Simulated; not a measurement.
# S2Pt2O6, a composed functional: a self-consistent calculation at fixed positions

Program: an electronic-structure code (development build), plane waves with its own PAW datasets. The cell is a known structure type with other elements put in, then strained and with its atoms displaced. It was generated, and needn't be a real material.

## Input

Lengths are in Å, energies in eV and positions fractional. Keys for the starting density, mixing and convergence are left out.

```yaml
crystal:
  lattice:
    - [3.779002, -0.055447, 0.012357]
    - [-0.091504, 6.337973, 0.05152]
    - [-0.643445, 0.058433, 5.775688]
  atoms:
    - { symbol: S, position: [0.515982, 0.249287, 0.328393] }
    - { symbol: S, position: [0.467828, 0.7375, 0.661767] }
    - { symbol: Pt, position: [0.992861, 0.002026, 0.991069] }
    - { symbol: Pt, position: [0.983506, 0.51647, 0.010274] }
    - { symbol: O, position: [0.303012, 0.046331, 0.294482] }
    - { symbol: O, position: [0.731372, 0.558016, 0.712711] }
    - { symbol: O, position: [0.700363, 0.944318, 0.710998] }
    - { symbol: O, position: [0.313458, 0.441469, 0.278305] }
    - { symbol: O, position: [0.752962, 0.240632, 0.068153] }
    - { symbol: O, position: [0.287312, 0.760409, 0.926342] }
kpoints:
  mp_grid: { grid: [5, 3, 3], shift: [0.0, 0.5, 0.5] }
magnetization:
  spin_polarized: false
scf:
  occupations: { method: fermi_dirac }
  lower_state_search: "off"
hamiltonian:
  pseudopotentials: { kind: paw }
  xc: { exchange: { slater: 0.29, rpbe: 0.71 }, correlation: vwn5 }
basis:
  ecutwfc: 420
```

## Result

- Free energy: -30264.6525 eV per cell, -3026.4652 eV per atom (its zero depends on the PAW datasets)
- Energy extrapolated to zero smearing: -30264.6523 eV per cell
- Valence electrons: 84
- k-points at the start of the run: 23
- Spin: not polarised

Electrons near each atom are the smooth valence density's integral over a sphere (radii in Å: S 1.32, Pt 1.40, O 0.95). The spheres may overlap, only waves up to 11 Å⁻¹ are summed, and the values aren't ionic charges.

| Atom | Electrons |
|---|---|
| S 1 | 7.70 |
| S 2 | 7.18 |
| Pt 3 | 17.62 |
| Pt 4 | 17.58 |
| O 5 | 5.93 |
| O 6 | 5.95 |
| O 7 | 5.92 |
| O 8 | 6.02 |
| O 9 | 5.85 |
| O 10 | 5.81 |

Long-wave Fourier components of the smooth valence density, as its integral over the cell times exp(-iG·r), in electrons:

| h k l | d, Å | Re | Im |
|---|---|---|---|
| 0 1 0 | 6.335 | 0.64 | 1.68 |
| 0 0 1 | 5.777 | 31.0 | -0.11 |
| 0 1 1 | 4.305 | -17.1 | 2.32 |
| 0 1 -1 | 4.234 | 17.3 | -0.55 |
| 1 0 0 | 3.756 | 12.4 | 2.19 |
| 1 0 -1 | 3.316 | 38.8 | 1.04 |
| 1 -1 0 | 3.270 | -4.23 | -1.38 |
| 1 1 0 | 3.193 | 3.41 | -0.63 |
| 0 2 0 | 3.168 | 22.3 | -2.52 |
| 1 0 1 | 3.005 | 12.4 | 2.53 |
| 1 -1 -1 | 2.979 | -2.13 | -0.65 |
| 1 1 -1 | 2.898 | 2.38 | -0.55 |
| 0 0 2 | 2.889 | 8.97 | -0.31 |
| 0 2 1 | 2.797 | 11.9 | -2.31 |

This state isn't known to be the ground state.
